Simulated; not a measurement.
# Rb4Mn2Na2O8, a composed functional: a self-consistent calculation at fixed positions

Program: an electronic-structure code (development build), plane waves with its own PAW datasets. The cell is a slab in vacuum. It was generated, and needn't be a real material.

## Input

Lengths are in Å, energies in eV and positions fractional. Keys for the starting density, mixing and convergence are left out.

```yaml
crystal:
  lattice:
    - [5.985862, 0.0, 0.0]
    - [-0.479953, -8.032443, 0.0]
    - [0.0, 0.0, 21.786218]
  atoms:
    - { symbol: Rb, position: [0.291712, 0.528105, 0.60481569] }
    - { symbol: Rb, position: [0.702436, 0.510924, 0.46468573] }
    - { symbol: Rb, position: [0.854464, 0.837155, 0.60432483] }
    - { symbol: Rb, position: [0.141446, 0.18737, 0.46739162] }
    - { symbol: Mn, position: [0.774133, 0.263295, 0.60984509] }
    - { symbol: Mn, position: [0.173848, 0.755947, 0.47141775] }
    - { symbol: Na, position: [0.350026, 0.040407, 0.6070361] }
    - { symbol: Na, position: [0.633925, 0.97151, 0.47055221] }
    - { symbol: O, position: [0.773943, 0.491646, 0.60137274] }
    - { symbol: O, position: [0.220498, 0.530908, 0.469015] }
    - { symbol: O, position: [0.041266, 0.203339, 0.59985553] }
    - { symbol: O, position: [0.932581, 0.823719, 0.46666917] }
    - { symbol: O, position: [0.625289, 0.200698, 0.53676916] }
    - { symbol: O, position: [0.336155, 0.827825, 0.40947852] }
    - { symbol: O, position: [0.333794, 0.821033, 0.53137508] }
    - { symbol: O, position: [0.633951, 0.185537, 0.39015491] }
kpoints:
  mp_grid: { grid: [3, 3, 1], shift: [0.5, 0.0, 0.0] }
magnetization:
  spin_polarized: false
scf:
  occupations: { method: fermi_dirac }
  lower_state_search: "off"
hamiltonian:
  pseudopotentials: { kind: paw }
  xc: { exchange: r2scan, correlation: pbesol }
efield:
  axis: 3
  dipole_correction: true
basis:
  ecutwfc: 500
```

## Result

- Free energy: -28490.7704 eV per cell, -1780.6731 eV per atom (its zero depends on the PAW datasets)
- Energy extrapolated to zero smearing: -28490.4172 eV per cell
- Valence electrons: 132
- k-points at the start of the run: 5
- Spin: not polarised

Electrons near each atom are the smooth valence density's integral over a sphere (radii in Å: Rb 1.40, Mn 1.40, Na 1.40, O 0.95). The spheres may overlap, only waves up to 11 Å⁻¹ are summed, and the values aren't ionic charges.

| Atom | Electrons |
|---|---|
| Rb 1 | 7.48 |
| Rb 2 | 7.48 |
| Rb 3 | 7.47 |
| Rb 4 | 7.46 |
| Mn 5 | 15.43 |
| Mn 6 | 17.16 |
| Na 7 | 8.28 |
| Na 8 | 8.38 |
| O 9 | 5.59 |
| O 10 | 5.56 |
| O 11 | 5.68 |
| O 12 | 5.82 |
| O 13 | 5.56 |
| O 14 | 5.53 |
| O 15 | 5.73 |
| O 16 | 5.31 |

Long-wave Fourier components of the smooth valence density, as its integral over the cell times exp(-iG·r), in electrons:

| h k l | d, Å | Re | Im |
|---|---|---|---|
| 0 0 1 | 21.786 | -116 | 17.7 |
| 0 0 2 | 10.893 | 74.5 | -23.9 |
| 0 1 0 | 8.032 | 9.34 | 0.14 |
| 0 1 1 | 7.537 | 2.92 | -6.19 |
| 0 1 -1 | 7.537 | -19.7 | -1.14 |
| 0 0 3 | 7.262 | -26.5 | 13.8 |
| 0 1 2 | 6.465 | -12.9 | 15.9 |
| 0 1 -2 | 6.465 | 24.8 | 8.44 |
| 1 0 0 | 5.975 | 1.64 | 0.64 |
| 1 0 1 | 5.762 | -9.09 | 6.11 |
| 1 0 -1 | 5.762 | 5.52 | -2.54 |
| 0 0 4 | 5.447 | -9.47 | 8.32 |
| 0 1 3 | 5.387 | 17.6 | -23.8 |
| 0 1 -3 | 5.387 | -23.7 | -17.8 |

This state isn't known to be the ground state.
